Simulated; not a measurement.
# Cs2Tb2Zn2S6, PBE: a self-consistent calculation at fixed positions

Program: an electronic-structure code (development build), plane waves with its own PAW datasets. The cell is a known structure type with other elements put in, then strained and with its atoms displaced. It was generated, and needn't be a real material.

## Input

Lengths are in Å, energies in eV and positions fractional. Keys for the starting density, mixing and convergence are left out.

```yaml
crystal:
  lattice:
    - [4.07405, 0.003347, 0.013772]
    - [2.030787, -7.552754, 0.01929]
    - [-0.036557, 0.017663, -10.930153]
  atoms:
    - { symbol: Cs, position: [0.750244, 0.51692, 0.745675] }
    - { symbol: Cs, position: [0.247586, 0.492486, 0.249427] }
    - { symbol: Tb, position: [0.016218, 0.003636, 0.998807] }
    - { symbol: Tb, position: [0.985298, 0.993233, 0.500227] }
    - { symbol: Zn, position: [0.454814, 0.078009, 0.745239] }
    - { symbol: Zn, position: [0.550336, 0.928983, 0.247611] }
    - { symbol: S, position: [0.365795, 0.254302, 0.941676] }
    - { symbol: S, position: [0.608851, 0.750239, 0.4415] }
    - { symbol: S, position: [0.622033, 0.753803, 0.064469] }
    - { symbol: S, position: [0.375656, 0.236981, 0.562337] }
    - { symbol: S, position: [0.073132, 0.875364, 0.753263] }
    - { symbol: S, position: [0.934079, 0.11868, 0.244953] }
kpoints:
  mp_grid: { grid: [5, 3, 2], shift: [0.0, 0.5, 0.5] }
magnetization:
  spin_polarized: false
scf:
  occupations: { method: fermi_dirac }
  lower_state_search: "off"
hamiltonian:
  pseudopotentials: { kind: paw }
  xc: pbe
basis:
  ecutwfc: 420
```

## Result

- Free energy: -43286.0700 eV per cell, -3607.1725 eV per atom (its zero depends on the PAW datasets)
- Energy extrapolated to zero smearing: -43285.2207 eV per cell
- Valence electrons: 116
- k-points at the start of the run: 15
- Spin: not polarised

Electrons near each atom are the smooth valence density's integral over a sphere (radii in Å: Cs 1.40, Tb 1.40, Zn 1.40, S 1.32). The spheres may overlap, only waves up to 11 Å⁻¹ are summed, and the values aren't ionic charges.

| Atom | Electrons |
|---|---|
| Cs 1 | 6.70 |
| Cs 2 | 6.70 |
| Tb 3 | 16.73 |
| Tb 4 | 16.74 |
| Zn 5 | 11.20 |
| Zn 6 | 11.21 |
| S 7 | 5.25 |
| S 8 | 5.27 |
| S 9 | 5.28 |
| S 10 | 5.31 |
| S 11 | 5.31 |
| S 12 | 5.32 |

Long-wave Fourier components of the smooth valence density, as its integral over the cell times exp(-iG·r), in electrons:

| h k l | d, Å | Re | Im |
|---|---|---|---|
| 0 0 1 | 10.930 | -0.08 | 0.08 |
| 0 1 0 | 7.554 | 47.6 | 0.51 |
| 0 1 -1 | 6.224 | -9.53 | -0.95 |
| 0 1 1 | 6.205 | 9.13 | -1.15 |
| 0 0 2 | 5.465 | 2.62 | -1.68 |
| 0 1 -2 | 4.435 | 16.4 | 0.94 |
| 0 1 2 | 4.421 | 15.7 | -0.61 |
| 1 0 0 | 3.935 | 5.23 | -0.47 |
| 1 1 0 | 3.932 | 4.17 | 0.28 |
| 0 2 0 | 3.777 | 32.2 | -0.65 |
| 1 0 -1 | 3.709 | -3.09 | -2.69 |
| 1 1 -1 | 3.708 | 0.87 | -2.90 |
| 1 0 1 | 3.696 | 4.39 | -2.48 |
| 1 1 1 | 3.691 | -0.48 | -3.10 |

This state isn't known to be the ground state.
